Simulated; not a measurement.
# Sc3OsC4, PBE0: a self-consistent calculation at fixed positions

Program: an electronic-structure code (development build), plane waves with its own PAW datasets. The cell matches entry 4302611 of the Crystallography Open Database, at 0.990 times its volume per atom.

## Input

Lengths are in Å, energies in eV and positions fractional. Keys for the starting density, mixing and convergence are left out.

```yaml
crystal:
  lattice:
    - [0.0, 4.464462, 0.0]
    - [3.316005, 0.0, 0.0]
    - [1.658002, 2.232231, -6.157896]
  atoms:
    - { symbol: Sc, position: [0.5, 0.0, 0.0] }
    - { symbol: Sc, position: [0.19096, 0.19096, 0.61808] }
    - { symbol: Sc, position: [0.80904, 0.80904, 0.38192] }
    - { symbol: Os, position: [0.0, 0.5, 0.0] }
    - { symbol: C, position: [0.53279, 0.37139, 0.25722] }
    - { symbol: C, position: [0.20999, 0.37139, 0.25722] }
    - { symbol: C, position: [0.46721, 0.62861, 0.74278] }
    - { symbol: C, position: [0.79001, 0.62861, 0.74278] }
kpoints:
  mp_grid: { grid: [3, 4, 2], shift: [0, 0, 0] }
magnetization:
  spin_polarized: false
scf:
  occupations: { method: fermi_dirac, width: 0.0618 }
hamiltonian:
  pseudopotentials: { kind: paw }
  xc: pbe0
basis:
  ecutwfc: 420
```

## Result

The hybrid ran on the mesh above. Its free energy and density were then corrected to a 4×6×3 mesh, by adding the change that a PBE run showed between the two meshes.

- Free energy: -18799.8691 eV per cell, -2349.9836 eV per atom (its zero depends on the PAW datasets)
- Valence electrons: 65
- k-points at the start of the run: 14
- Spin: not polarised

Electrons near each atom are the smooth valence density's integral over a sphere (radii in Å: Sc 1.40, Os 1.40, C 1.06). The spheres may overlap, only waves up to 11 Å⁻¹ are summed, and the values aren't ionic charges.

| Atom | Electrons |
|---|---|
| Sc 1 | 10.01 |
| Sc 2 | 9.86 |
| Sc 3 | 9.86 |
| Os 4 | 15.19 |
| C 5 | 4.18 |
| C 6 | 4.18 |
| C 7 | 4.18 |
| C 8 | 4.18 |

Long-wave Fourier components of the smooth valence density, as its integral over the cell times exp(-iG·r), in electrons:

| h k l | d, Å | Re | Im |
|---|---|---|---|
| 0 0 1 | 6.158 | 8.77 | 0.00 |
| 1 0 0 | 4.197 | 5.24 | 0.00 |
| 1 0 1 | 4.197 | 5.24 | 0.00 |
| 0 1 0 | 3.202 | -5.12 | 0.00 |
| 0 1 1 | 3.202 | -5.13 | 0.00 |
| 0 0 2 | 3.079 | 7.35 | 0.00 |
| 1 0 2 | 3.022 | -4.88 | 0.00 |
| 1 0 -1 | 3.022 | -4.88 | 0.00 |
| 1 1 1 | 2.662 | 2.18 | 0.00 |
| 1 -1 0 | 2.662 | 2.18 | 0.00 |
| 0 1 2 | 2.580 | -5.81 | 0.00 |
| 0 1 -1 | 2.580 | -5.82 | 0.00 |
| 1 1 0 | 2.443 | -20.1 | 0.00 |
| 1 1 2 | 2.443 | -20.1 | 0.00 |

This state isn't known to be the ground state.
